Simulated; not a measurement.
# Na4O6PtV2F4, PBE: a self-consistent calculation at fixed positions

Program: an electronic-structure code (development build), plane waves with its own PAW datasets. The cell is a stack of two films. It was generated, and needn't be a real material.

## Input

Lengths are in Å, energies in eV and positions fractional. Keys for the starting density, mixing and convergence are left out.

```yaml
crystal:
  lattice:
    - [6.35035, 0.125807, -0.061135]
    - [0.502089, 3.448953, -0.06748]
    - [-0.108488, -0.217605, 11.857553]
  atoms:
    - { symbol: Na, position: [0.638258, 0.759133, 0.149872] }
    - { symbol: Na, position: [0.049369, 0.030477, 0.259703] }
    - { symbol: O, position: [0.35623, 0.891769, 0.034019] }
    - { symbol: O, position: [0.919824, 0.091591, 0.10648] }
    - { symbol: Pt, position: [0.134703, 0.492762, 0.076328] }
    - { symbol: Na, position: [0.249801, 0.114158, 0.858582] }
    - { symbol: Na, position: [0.577831, 0.672051, 0.374165] }
    - { symbol: V, position: [0.094299, 0.645594, 0.533937] }
    - { symbol: V, position: [0.766552, 0.133028, 0.71395] }
    - { symbol: F, position: [0.908819, 0.158383, 0.868684] }
    - { symbol: F, position: [0.907344, 0.649949, 0.38296] }
    - { symbol: F, position: [0.645375, 0.143178, 0.527103] }
    - { symbol: F, position: [0.218532, 0.6261, 0.710096] }
    - { symbol: O, position: [0.805036, 0.61732, 0.68049] }
    - { symbol: O, position: [0.018544, 0.146976, 0.558185] }
    - { symbol: O, position: [0.556862, 0.162327, 0.822681] }
    - { symbol: O, position: [0.281094, 0.64628, 0.429804] }
kpoints:
  mp_grid: { grid: [3, 5, 2], shift: [0.5, 0.5, 0.0] }
magnetization:
  spin_polarized: false
scf:
  occupations: { method: fermi_dirac }
  lower_state_search: "off"
hamiltonian:
  pseudopotentials: { kind: paw }
  xc: pbe
basis:
  ecutwfc: 420
```

## Result

- Free energy: -30933.3277 eV per cell, -1819.6075 eV per atom (its zero depends on the PAW datasets)
- Energy extrapolated to zero smearing: -30933.2567 eV per cell
- Valence electrons: 144
- k-points at the start of the run: 16
- Spin: not polarised

Electrons near each atom are the smooth valence density's integral over a sphere (radii in Å: Na 1.40, O 0.95, Pt 1.40, V 1.40, F 0.96). The spheres may overlap, only waves up to 11 Å⁻¹ are summed, and the values aren't ionic charges.

| Atom | Electrons |
|---|---|
| Na 1 | 8.29 |
| Na 2 | 8.62 |
| O 3 | 5.44 |
| O 4 | 5.52 |
| Pt 5 | 16.66 |
| Na 6 | 8.57 |
| Na 7 | 8.53 |
| V 8 | 13.26 |
| V 9 | 13.01 |
| F 10 | 6.64 |
| F 11 | 6.70 |
| F 12 | 6.63 |
| F 13 | 6.62 |
| O 14 | 5.73 |
| O 15 | 5.71 |
| O 16 | 5.45 |
| O 17 | 5.62 |

Long-wave Fourier components of the smooth valence density, as its integral over the cell times exp(-iG·r), in electrons:

| h k l | d, Å | Re | Im |
|---|---|---|---|
| 0 0 1 | 11.850 | -4.88 | 5.44 |
| 1 0 0 | 6.266 | 27.4 | -2.17 |
| 0 0 2 | 5.925 | 4.86 | -12.1 |
| 1 0 -1 | 5.569 | 3.94 | -10.1 |
| 1 0 1 | 5.510 | -8.00 | -14.5 |
| 1 0 -2 | 4.333 | 3.07 | -4.74 |
| 1 0 2 | 4.277 | 6.05 | -32.2 |
| 0 0 3 | 3.950 | -11.2 | -24.9 |
| 0 1 0 | 3.437 | 3.76 | 6.15 |
| 1 0 -3 | 3.361 | -1.99 | -5.30 |
| 0 1 -1 | 3.333 | -12.7 | -22.8 |
| 1 0 3 | 3.322 | 1.30 | 11.4 |
| 0 1 1 | 3.269 | 32.8 | -5.61 |
| 1 1 0 | 3.245 | 5.00 | 7.74 |

This state isn't known to be the ground state.
